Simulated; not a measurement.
# B4Er2C4, r2SCAN: a self-consistent calculation at fixed positions

Program: an electronic-structure code (development build), plane waves with its own PAW datasets. The cell is strained, with displaced atoms. It was generated, and needn't be a real material.

## Input

Lengths are in Å, energies in eV and positions fractional. Keys for the starting density, mixing and convergence are left out.

```yaml
crystal:
  lattice:
    - [5.420158, -0.015048, -0.02435]
    - [-0.015048, 5.415866, -0.001552]
    - [-0.016011, -0.001021, 3.599562]
  atoms:
    - { symbol: B, position: [0.371969, 0.885811, 0.499653] }
    - { symbol: B, position: [0.146579, 0.349445, 0.534343] }
    - { symbol: B, position: [0.63713, 0.161607, 0.510287] }
    - { symbol: B, position: [0.855541, 0.648874, 0.508677] }
    - { symbol: Er, position: [0.999935, 0.989505, 0.988031] }
    - { symbol: Er, position: [0.52017, 0.498017, 0.976461] }
    - { symbol: C, position: [0.166003, 0.648357, 0.508735] }
    - { symbol: C, position: [0.353388, 0.133913, 0.501341] }
    - { symbol: C, position: [0.829245, 0.343681, 0.477972] }
    - { symbol: C, position: [0.637753, 0.846119, 0.490732] }
kpoints:
  mp_grid: { grid: [4, 4, 5], shift: [0.0, 0.0, 0.5] }
magnetization:
  spin_polarized: false
scf:
  occupations: { method: fermi_dirac }
  lower_state_search: standard
hamiltonian:
  pseudopotentials: { kind: paw }
  xc: r2scan
basis:
  ecutwfc: 500
```

## Result

- Free energy: -25829.0456 eV per cell, -2582.9046 eV per atom (its zero depends on the PAW datasets)
- Energy extrapolated to zero smearing: -25828.6886 eV per cell
- Valence electrons: 72
- k-points at the start of the run: 42
- Spin: not polarised

Electrons near each atom are the smooth valence density's integral over a sphere (radii in Å: B 1.15, Er 1.40, C 1.06). The spheres may overlap, only waves up to 11 Å⁻¹ are summed, and the values aren't ionic charges.

| Atom | Electrons |
|---|---|
| B 1 | 4.31 |
| B 2 | 3.39 |
| B 3 | 3.96 |
| B 4 | 3.51 |
| Er 5 | 20.03 |
| Er 6 | 20.08 |
| C 7 | 4.07 |
| C 8 | 4.55 |
| C 9 | 4.29 |
| C 10 | 4.31 |

Long-wave Fourier components of the smooth valence density, as its integral over the cell times exp(-iG·r), in electrons:

| h k l | d, Å | Re | Im |
|---|---|---|---|
| 1 0 0 | 5.420 | -1.09 | 2.41 |
| 0 1 0 | 5.416 | 0.48 | 0.74 |
| 1 -1 0 | 3.842 | 25.9 | -3.88 |
| 1 1 0 | 3.820 | 26.5 | -1.32 |
| 0 0 1 | 3.599 | 13.9 | 3.82 |
| 1 0 -1 | 3.011 | 0.84 | 2.71 |
| 0 1 -1 | 2.999 | -0.36 | 2.10 |
| 0 1 1 | 2.997 | -0.45 | -0.27 |
| 1 0 1 | 2.986 | 1.57 | 0.91 |
| 2 0 0 | 2.710 | 22.5 | -3.44 |
| 0 2 0 | 2.708 | 23.3 | 2.00 |
| 1 -1 -1 | 2.634 | 30.8 | -5.45 |
| 1 1 -1 | 2.629 | 30.8 | -2.92 |
| 1 -1 1 | 2.619 | 31.2 | 0.77 |

This state isn't known to be the ground state.
